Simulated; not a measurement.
# Ca2CuO3, PBE: a self-consistent calculation at fixed positions

Program: an electronic-structure code (development build), plane waves with its own PAW datasets. The cell is a slab in vacuum. It was generated, and needn't be a real material.

## Input

Lengths are in Å, energies in eV and positions fractional. Keys for the starting density, mixing and convergence are left out.

```yaml
crystal:
  lattice:
    - [6.459005, 0.0, 0.0]
    - [-0.859348, 3.130986, 0.0]
    - [0.0, 0.0, 13.030015]
  atoms:
    - { symbol: Ca, position: [0.137614, 0.529941, 0.236643] }
    - { symbol: Ca, position: [0.599365, 0.30876, 0.155449] }
    - { symbol: Cu, position: [0.943546, 0.984657, 0.059486] }
    - { symbol: O, position: [0.66402, 0.838283, 0.020107] }
    - { symbol: O, position: [0.229671, 0.088759, 0.11365] }
    - { symbol: O, position: [0.865469, 0.880761, 0.197774] }
kpoints:
  mp_grid: { grid: [3, 6, 1], shift: [0.5, 0.0, 0.0] }
magnetization:
  spin_polarized: false
scf:
  occupations: { method: fermi_dirac, width: 0.038 }
  lower_state_search: "off"
hamiltonian:
  pseudopotentials: { kind: paw }
  xc: pbe
basis:
  ecutwfc: 420
```

## Result

- Free energy: -11961.3952 eV per cell, -1993.5659 eV per atom (its zero depends on the PAW datasets)
- Energy extrapolated to zero smearing: -11961.3884 eV per cell
- Valence electrons: 57
- k-points at the start of the run: 10
- Spin: not polarised

Electrons near each atom are the smooth valence density's integral over a sphere (radii in Å: Ca 1.40, Cu 1.40, O 0.95). The spheres may overlap, only waves up to 11 Å⁻¹ are summed, and the values aren't ionic charges.

| Atom | Electrons |
|---|---|
| Ca 1 | 8.60 |
| Ca 2 | 8.63 |
| Cu 3 | 19.16 |
| O 4 | 5.51 |
| O 5 | 5.60 |
| O 6 | 5.64 |

Long-wave Fourier components of the smooth valence density, as its integral over the cell times exp(-iG·r), in electrons:

| h k l | d, Å | Re | Im |
|---|---|---|---|
| 0 0 1 | 13.030 | 36.0 | -34.4 |
| 0 0 2 | 6.515 | 3.37 | -32.1 |
| 1 0 0 | 6.229 | 16.6 | 8.28 |
| 1 0 1 | 5.620 | 11.7 | 0.12 |
| 1 0 -1 | 5.620 | 9.67 | 19.0 |
| 1 0 2 | 4.502 | 8.34 | 0.46 |
| 1 0 -2 | 4.502 | -1.83 | 16.6 |
| 0 0 3 | 4.343 | -4.31 | -12.8 |
| 1 0 3 | 3.563 | 10.4 | -2.07 |
| 1 0 -3 | 3.563 | -0.88 | 9.04 |
| 0 0 4 | 3.257 | 3.26 | -7.66 |
| 1 -1 0 | 3.152 | 17.9 | 2.62 |
| 0 1 0 | 3.131 | 16.5 | 1.64 |
| 2 0 0 | 3.114 | 4.62 | -2.32 |

This state isn't known to be the ground state.
